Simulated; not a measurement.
# K2NaAlF5, r2SCAN: a self-consistent calculation at fixed positions

Program: an electronic-structure code (development build), plane waves with its own PAW datasets. The cell is a crystal's, with a point defect. It was generated, and needn't be a real material.

## Input

Lengths are in Å, energies in eV and positions fractional. Keys for the starting density, mixing and convergence are left out.

```yaml
crystal:
  lattice:
    - [-0.171513, 4.117885, 4.044342]
    - [3.996965, -0.125992, 3.998821]
    - [3.850734, 3.926134, 0.020238]
  atoms:
    - { symbol: K, position: [0.220011, 0.247973, 0.215692] }
    - { symbol: K, position: [0.717037, 0.799953, 0.728004] }
    - { symbol: Na, position: [0.502167, 0.522243, 0.53531] }
    - { symbol: Al, position: [0.980524, 0.037604, 0.029535] }
    - { symbol: F, position: [0.775914, 0.270025, 0.177671] }
    - { symbol: F, position: [0.235512, 0.725909, 0.270563] }
    - { symbol: F, position: [0.752936, 0.237902, 0.791948] }
    - { symbol: F, position: [0.176586, 0.247546, 0.755044] }
    - { symbol: F, position: [0.765608, 0.803049, 0.209906] }
kpoints:
  mp_grid: { grid: [4, 4, 4], shift: [0.0, 0.0, 0.0] }
magnetization:
  spin_polarized: false
scf:
  occupations: { method: gaussian, width: 0.0258 }
  lower_state_search: "off"
hamiltonian:
  pseudopotentials: { kind: paw }
  xc: r2scan
basis:
  ecutwfc: 500
```

## Result

- Free energy: -9173.4169 eV per cell, -1019.2685 eV per atom (its zero depends on the PAW datasets)
- Energy extrapolated to zero smearing: -9173.4163 eV per cell
- Valence electrons: 65
- k-points at the start of the run: 36
- Spin: not polarised

Electrons near each atom are the smooth valence density's integral over a sphere (radii in Å: K 1.40, Na 1.40, Al 1.40, F 0.96). The spheres may overlap, only waves up to 11 Å⁻¹ are summed, and the values aren't ionic charges.

| Atom | Electrons |
|---|---|
| K 1 | 7.87 |
| K 2 | 7.85 |
| Na 3 | 8.52 |
| Al 4 | 5.15 |
| F 5 | 6.88 |
| F 6 | 6.72 |
| F 7 | 6.80 |
| F 8 | 6.83 |
| F 9 | 6.79 |

Long-wave Fourier components of the smooth valence density, as its integral over the cell times exp(-iG·r), in electrons:

| h k l | d, Å | Re | Im |
|---|---|---|---|
| 1 0 0 | 4.813 | -1.19 | 7.19 |
| 0 1 0 | 4.742 | -3.22 | -6.24 |
| 1 1 1 | 4.550 | -1.36 | -3.85 |
| 0 0 1 | 4.521 | -0.24 | -4.02 |
| 1 0 1 | 4.075 | 2.10 | 0.97 |
| 1 1 0 | 4.011 | 3.08 | -1.99 |
| 0 1 1 | 4.000 | 14.3 | -6.88 |
| 1 -1 0 | 2.974 | 9.90 | 9.06 |
| 2 1 1 | 2.882 | 1.41 | -1.29 |
| 1 0 -1 | 2.840 | 12.5 | 6.48 |
| 0 1 -1 | 2.836 | 0.25 | -6.11 |
| 1 2 1 | 2.825 | 10.4 | -1.93 |
| 1 1 2 | 2.749 | 9.63 | 1.71 |
| 2 0 1 | 2.517 | -4.70 | 8.38 |

This state isn't known to be the ground state.
